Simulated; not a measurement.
# CaF6Pd, PBE +U: a self-consistent calculation at fixed positions

Program: an electronic-structure code (development build), plane waves with its own PAW datasets. The cell matches entry 1537399 of the Crystallography Open Database, at 1.044 times its volume per atom.

## Input

Lengths are in Å, energies in eV and positions fractional. Keys for the starting density, mixing and convergence are left out.

```yaml
crystal:
  lattice:
    - [2.632936, 4.560378, 0.0]
    - [-2.632936, 4.560378, 0.0]
    - [-2.632936, 1.520123, 4.934427]
  atoms:
    - { symbol: Ca, position: [0.5, 0.0, 0.5] }
    - { symbol: F, position: [0.249, 0.846, 0.79] }
    - { symbol: F, position: [0.905, 0.459, 0.79] }
    - { symbol: F, position: [0.636, 0.115, 0.79] }
    - { symbol: F, position: [0.751, 0.154, 0.21] }
    - { symbol: F, position: [0.095, 0.541, 0.21] }
    - { symbol: F, position: [0.364, 0.885, 0.21] }
    - { symbol: Pd, position: [0.0, 0.0, 0.0] }
kpoints:
  mp_grid: { grid: [4, 5, 4], shift: [0.0, 0.0, 0.0] }
magnetization:
  spin_polarized: true
  magnetic_field: 2.92
scf:
  occupations: { method: fermi_dirac }
hamiltonian:
  pseudopotentials: { kind: paw }
  xc: pbe
  hubbard:
    projectors: all-electron-ortho-atomic
    sites: [{ species: Pd, l: d, u_eff: 3.32 }]
basis:
  ecutwfc: 420
```

## Result

- Free energy: -13639.7341 eV per cell, -1704.9668 eV per atom (its zero depends on the PAW datasets)
- Energy extrapolated to zero smearing: -13639.7341 eV per cell
- Valence electrons: 70
- k-points at the start of the run: 42
- Spin: collinear, with every site's spin moment under 0.01 μB

Electrons near each atom are the smooth valence density's integral over a sphere (radii in Å: Ca 1.40, F 0.96, Pd 1.40). The spheres may overlap, only waves up to 11 Å⁻¹ are summed, and the values aren't ionic charges.

| Atom | Electrons |
|---|---|
| Ca 1 | 8.56 |
| F 2 | 6.70 |
| F 3 | 6.70 |
| F 4 | 6.70 |
| F 5 | 6.70 |
| F 6 | 6.70 |
| F 7 | 6.70 |
| Pd 8 | 18.04 |

Eigenvalues of the Hubbard occupation matrices (spin up; spin down):

- Pd 8 4d: 0.49 0.49 0.98 0.98 0.98; 0.49 0.49 0.98 0.98 0.98

Long-wave Fourier components of the smooth valence density, as its integral over the cell times exp(-iG·r), in electrons:

| h k l | d, Å | Re | Im |
|---|---|---|---|
| 0 0 1 | 4.934 | 16.8 | 0.00 |
| 0 1 1 | 4.358 | 9.05 | 0.00 |
| 1 0 0 | 4.358 | 9.05 | 0.00 |
| 1 1 0 | 4.358 | 9.05 | 0.00 |
| 0 1 0 | 3.883 | 24.1 | 0.00 |
| 1 0 -1 | 3.883 | 24.1 | 0.00 |
| 1 1 1 | 3.883 | 24.1 | 0.00 |
| 0 1 2 | 2.874 | 13.5 | 0.00 |
| 1 0 1 | 2.874 | 13.5 | 0.00 |
| 1 1 -1 | 2.874 | 13.5 | 0.00 |
| 1 2 1 | 2.633 | 0.76 | 0.00 |
| 1 -1 -1 | 2.633 | 0.76 | 0.00 |
| 2 1 0 | 2.633 | 0.76 | 0.00 |
| 1 1 2 | 2.483 | 4.74 | 0.00 |

This state isn't known to be the ground state.
